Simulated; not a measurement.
# LuB2Co3, r2SCAN: a self-consistent calculation at fixed positions

Program: an electronic-structure code (development build), plane waves with its own PAW datasets. The cell is strained, with displaced atoms. It was generated, and needn't be a real material.

## Input

Lengths are in Å, energies in eV and positions fractional. Keys for the starting density, mixing and convergence are left out.

```yaml
crystal:
  lattice:
    - [4.963435, -0.099843, 0.040977]
    - [-2.568184, 4.019904, -0.058448]
    - [0.025078, -0.026826, 2.952445]
  atoms:
    - { symbol: Lu, position: [0.011396, 0.983377, 0.004435] }
    - { symbol: B, position: [0.341756, 0.614161, 0.993175] }
    - { symbol: B, position: [0.640208, 0.332593, 0.980791] }
    - { symbol: Co, position: [0.513713, 0.067348, 0.443457] }
    - { symbol: Co, position: [0.594118, 0.5245, 0.466024] }
    - { symbol: Co, position: [0.052949, 0.551095, 0.542574] }
kpoints:
  mp_grid: { grid: [4, 5, 6], shift: [0.0, 0.5, 0.0] }
magnetization:
  spin_polarized: false
scf:
  occupations: { method: fermi_dirac }
  lower_state_search: "off"
hamiltonian:
  pseudopotentials: { kind: paw }
  xc: r2scan
basis:
  ecutwfc: 500
```

## Result

- Free energy: -30450.0558 eV per cell, -5075.0093 eV per atom (its zero depends on the PAW datasets)
- Energy extrapolated to zero smearing: -30449.9948 eV per cell
- Valence electrons: 82
- k-points at the start of the run: 62
- Spin: not polarised

Electrons near each atom are the smooth valence density's integral over a sphere (radii in Å: Lu 1.40, B 1.15, Co 1.39). The spheres may overlap, only waves up to 11 Å⁻¹ are summed, and the values aren't ionic charges.

| Atom | Electrons |
|---|---|
| Lu 1 | 23.42 |
| B 2 | 3.14 |
| B 3 | 4.12 |
| Co 4 | 18.20 |
| Co 5 | 18.51 |
| Co 6 | 17.74 |

Long-wave Fourier components of the smooth valence density, as its integral over the cell times exp(-iG·r), in electrons:

| h k l | d, Å | Re | Im |
|---|---|---|---|
| 1 -1 0 | 4.287 | 3.93 | -14.4 |
| 1 0 0 | 4.129 | 5.00 | 3.02 |
| 0 1 0 | 3.967 | 2.70 | 2.45 |
| 0 0 1 | 2.952 | -16.3 | -3.98 |
| 2 -1 0 | 2.480 | 11.0 | 12.7 |
| 1 -1 1 | 2.459 | 22.8 | 3.51 |
| 1 0 1 | 2.406 | 25.5 | 3.57 |
| 1 -1 -1 | 2.405 | 27.1 | 7.26 |
| 1 0 -1 | 2.397 | 20.3 | -12.6 |
| 0 1 -1 | 2.389 | 26.9 | 5.01 |
| 1 -2 0 | 2.375 | 7.55 | -5.72 |
| 0 1 1 | 2.348 | 22.5 | -3.86 |
| 1 1 0 | 2.294 | 5.79 | 5.46 |
| 2 -2 0 | 2.143 | 35.9 | -6.10 |

This state isn't known to be the ground state.
